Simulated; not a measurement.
# Sn3Rh3Ho3, PBE: a self-consistent calculation at fixed positions

Program: an electronic-structure code (development build), plane waves with its own PAW datasets. The cell is strained, with displaced atoms. It was generated, and needn't be a real material.

## Input

Lengths are in Å, energies in eV and positions fractional. Keys for the starting density, mixing and convergence are left out.

```yaml
crystal:
  lattice:
    - [3.919101, 6.546987, 0.075121]
    - [-3.739932, 6.443543, 0.115787]
    - [-0.020325, 0.055089, 3.755279]
  atoms:
    - { symbol: Sn, position: [0.721779, 0.262532, 0.525266] }
    - { symbol: Sn, position: [0.280776, 0.976313, 0.526071] }
    - { symbol: Sn, position: [0.992591, 0.740041, 0.522601] }
    - { symbol: Rh, position: [0.022928, 0.018367, 0.961374] }
    - { symbol: Ho, position: [0.340051, 0.645186, 0.991613] }
    - { symbol: Ho, position: [0.600843, 0.98263, 0.997545] }
    - { symbol: Ho, position: [0.986044, 0.411893, 0.999177] }
    - { symbol: Rh, position: [0.338026, 0.333351, 0.490737] }
    - { symbol: Rh, position: [0.656176, 0.667126, 0.487741] }
kpoints:
  mp_grid: { grid: [3, 3, 5], shift: [0.5, 0.5, 0.5] }
magnetization:
  spin_polarized: false
scf:
  occupations: { method: fermi_dirac }
  lower_state_search: "off"
hamiltonian:
  pseudopotentials: { kind: paw }
  xc: pbe
basis:
  ecutwfc: 420
```

## Result

- Free energy: -71237.8495 eV per cell, -7915.3166 eV per atom (its zero depends on the PAW datasets)
- Energy extrapolated to zero smearing: -71236.8307 eV per cell
- Valence electrons: 156
- k-points at the start of the run: 23
- Spin: not polarised

Electrons near each atom are the smooth valence density's integral over a sphere (radii in Å: Sn 1.40, Rh 1.40, Ho 1.40). The spheres may overlap, only waves up to 11 Å⁻¹ are summed, and the values aren't ionic charges.

| Atom | Electrons |
|---|---|
| Sn 1 | 12.34 |
| Sn 2 | 12.58 |
| Sn 3 | 12.42 |
| Rh 4 | 16.51 |
| Ho 5 | 19.16 |
| Ho 6 | 19.05 |
| Ho 7 | 19.04 |
| Rh 8 | 16.23 |
| Rh 9 | 16.32 |

Long-wave Fourier components of the smooth valence density, as its integral over the cell times exp(-iG·r), in electrons:

| h k l | d, Å | Re | Im |
|---|---|---|---|
| 1 0 0 | 6.676 | -0.22 | -5.04 |
| 0 1 0 | 6.517 | 1.50 | 7.12 |
| 1 1 0 | 6.491 | -1.59 | -3.11 |
| 1 -1 0 | 3.828 | -5.61 | 11.0 |
| 2 1 0 | 3.813 | 10.8 | -21.5 |
| 0 0 1 | 3.754 | 4.95 | 7.00 |
| 1 2 0 | 3.724 | 9.45 | 6.88 |
| 2 0 0 | 3.338 | 6.21 | -0.80 |
| 1 1 1 | 3.292 | 4.93 | 1.47 |
| 0 1 1 | 3.288 | 8.42 | 7.25 |
| 1 0 1 | 3.280 | 14.2 | -0.35 |
| 1 0 -1 | 3.265 | 12.0 | -8.02 |
| 0 2 0 | 3.259 | 7.43 | 2.29 |
| 2 2 0 | 3.246 | 13.3 | -1.63 |

This state isn't known to be the ground state.
